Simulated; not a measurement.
# Cr2Ca2F12, PBE: a self-consistent calculation at fixed positions

Program: an electronic-structure code (development build), plane waves with its own PAW datasets. The cell matches entry 1525280 of the Crystallography Open Database, at 1.026 times its volume per atom.

## Input

Lengths are in Å, energies in eV and positions fractional. Keys for the starting density, mixing and convergence are left out.

```yaml
crystal:
  lattice:
    - [2.6912341, -1.55378421, 9.51750703]
    - [-2.6912341, 1.55378421, 4.75875351]
    - [2.6912341, 4.66135263, 0.0]
  atoms:
    - { symbol: Cr, position: [0.0, 0.0, 0.0], spin: 3.0 }
    - { symbol: Cr, position: [0.5, 0.0, 0.5], spin: 3.0 }
    - { symbol: Ca, position: [0.0, 0.5, 0.5], spin: 0.0 }
    - { symbol: Ca, position: [0.5, 0.5, 0.0], spin: 0.0 }
    - { symbol: F, position: [0.0725, 0.63, 0.1475], spin: 0.0 }
    - { symbol: F, position: [0.5725, 0.63, 0.6475], spin: 0.0 }
    - { symbol: F, position: [0.2775, 0.22, 0.6475], spin: 0.0 }
    - { symbol: F, position: [0.7775, 0.22, 0.1475], spin: 0.0 }
    - { symbol: F, position: [0.425, 0.925, 0.205], spin: 0.0 }
    - { symbol: F, position: [0.925, 0.925, 0.705], spin: 0.0 }
    - { symbol: F, position: [0.4275, 0.37, 0.3525], spin: 0.0 }
    - { symbol: F, position: [0.9275, 0.37, 0.8525], spin: 0.0 }
    - { symbol: F, position: [0.2225, 0.78, 0.8525], spin: 0.0 }
    - { symbol: F, position: [0.7225, 0.78, 0.3525], spin: 0.0 }
    - { symbol: F, position: [0.075, 0.075, 0.295], spin: 0.0 }
    - { symbol: F, position: [0.575, 0.075, 0.795], spin: 0.0 }
kpoints:
  mp_grid: { grid: [3, 4, 4], shift: [0.5, 0.0, 0.0] }
magnetization:
  spin_polarized: true
scf:
  occupations: { method: fermi_dirac }
hamiltonian:
  pseudopotentials: { kind: paw }
  xc: pbe
basis:
  ecutwfc: 420
```

## Result

- Free energy: -20104.4604 eV per cell, -1256.5288 eV per atom (its zero depends on the PAW datasets)
- Energy extrapolated to zero smearing: -20104.2799 eV per cell
- Valence electrons: 132
- k-points at the start of the run: 26
- Spin: collinear
- Total spin moment of the cell: about 4.0 μB

Electrons near each atom are the smooth valence density's integral over a sphere (radii in Å: Cr 1.40, Ca 1.40, F 0.96). The spheres may overlap, only waves up to 11 Å⁻¹ are summed, and the values aren't ionic charges. The spin moments are the program's own, from other spheres that don't overlap.

| Atom | Electrons | Spin moment, μB |
|---|---|---|
| Cr 1 | 14.12 | 1.71 |
| Cr 2 | 14.12 | 1.71 |
| Ca 3 | 8.44 | 0.00 |
| Ca 4 | 8.44 | 0.00 |
| F 5 | 6.68 | -0.01 |
| F 6 | 6.68 | -0.01 |
| F 7 | 6.68 | -0.01 |
| F 8 | 6.68 | -0.01 |
| F 9 | 6.68 | -0.01 |
| F 10 | 6.68 | -0.01 |
| F 11 | 6.68 | -0.01 |
| F 12 | 6.68 | -0.01 |
| F 13 | 6.68 | -0.01 |
| F 14 | 6.68 | -0.01 |
| F 15 | 6.68 | -0.01 |
| F 16 | 6.68 | -0.01 |

Long-wave Fourier components of the smooth valence density, as its integral over the cell times exp(-iG·r), in electrons:

| h k l | d, Å | Re | Im |
|---|---|---|---|
| 2 1 0 | 4.759 | 19.8 | 0.00 |
| 1 0 1 | 4.431 | 17.6 | 0.00 |
| 0 1 0 | 4.431 | 17.6 | 0.00 |
| 1 0 -1 | 4.431 | 17.6 | 0.00 |
| 2 0 0 | 3.903 | 40.4 | 0.00 |
| 1 1 -1 | 3.903 | 40.4 | 0.00 |
| 1 1 1 | 3.903 | 40.4 | 0.00 |
| 3 1 1 | 2.834 | 25.3 | 0.00 |
| 2 2 0 | 2.834 | 25.3 | 0.00 |
| 3 1 -1 | 2.834 | 25.3 | 0.00 |
| 1 -1 1 | 2.691 | -1.55 | 0.00 |
| 1 -1 -1 | 2.691 | -1.55 | 0.00 |
| 0 0 2 | 2.691 | -1.55 | 0.00 |
| 4 1 0 | 2.435 | 0.38 | 0.00 |

This state isn't known to be the ground state.
